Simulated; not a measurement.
# VPd2, PBE: a self-consistent calculation at fixed positions

Program: an electronic-structure code (development build), plane waves with its own PAW datasets. The cell is disordered. It was generated, and needn't be a real material.

## Input

Lengths are in Å, energies in eV and positions fractional. Keys for the starting density, mixing and convergence are left out.

```yaml
crystal:
  lattice:
    - [3.797219, -0.250315, 0.027524]
    - [-0.171425, 3.071463, -0.300665]
    - [-0.267251, -0.18181, 3.837217]
  atoms:
    - { symbol: V, position: [0.053565, 0.396292, 0.840419] }
    - { symbol: Pd, position: [0.554779, 0.586539, 0.491627] }
    - { symbol: Pd, position: [0.532167, 0.004275, 0.037786] }
kpoints:
  mp_grid: { grid: [5, 6, 5], shift: [0.0, 0.5, 0.0] }
magnetization:
  spin_polarized: false
scf:
  occupations: { method: fermi_dirac }
  lower_state_search: "off"
hamiltonian:
  pseudopotentials: { kind: paw }
  xc: pbe
basis:
  ecutwfc: 420
```

## Result

- Free energy: -16855.4517 eV per cell, -5618.4839 eV per atom (its zero depends on the PAW datasets)
- Energy extrapolated to zero smearing: -16855.3837 eV per cell
- Valence electrons: 49
- k-points at the start of the run: 75
- Spin: not polarised

Electrons near each atom are the smooth valence density's integral over a sphere (radii in Å: V 1.40, Pd 1.40). The spheres may overlap, only waves up to 11 Å⁻¹ are summed, and the values aren't ionic charges.

| Atom | Electrons |
|---|---|
| V 1 | 12.40 |
| Pd 2 | 17.94 |
| Pd 3 | 18.07 |

Long-wave Fourier components of the smooth valence density, as the integral over the cell of the density times exp(-iG·r), in electrons:

| h k l | d, Å | Re | Im |
|---|---|---|---|
| 0 0 1 | 3.801 | 4.80 | 4.23 |
| 1 0 0 | 3.766 | -16.9 | 4.08 |
| 0 1 0 | 3.034 | -4.95 | 0.68 |
| 1 0 -1 | 2.785 | 0.97 | -12.2 |
| 1 0 1 | 2.578 | 6.30 | 5.87 |
| 0 1 -1 | 2.564 | 11.4 | -1.02 |
| 1 -1 0 | 2.530 | -3.99 | 9.70 |
| 1 1 0 | 2.224 | -8.93 | -6.65 |
| 0 1 1 | 2.216 | 16.3 | -12.7 |
| 1 -1 1 | 2.180 | -21.9 | 1.16 |
| 1 1 -1 | 2.064 | -16.8 | 9.90 |
| 1 -1 -1 | 2.040 | -12.7 | 3.80 |
| 0 0 2 | 1.901 | 10.6 | 2.57 |
| 2 0 0 | 1.883 | 15.4 | -10.1 |

This state isn't known to be the ground state.
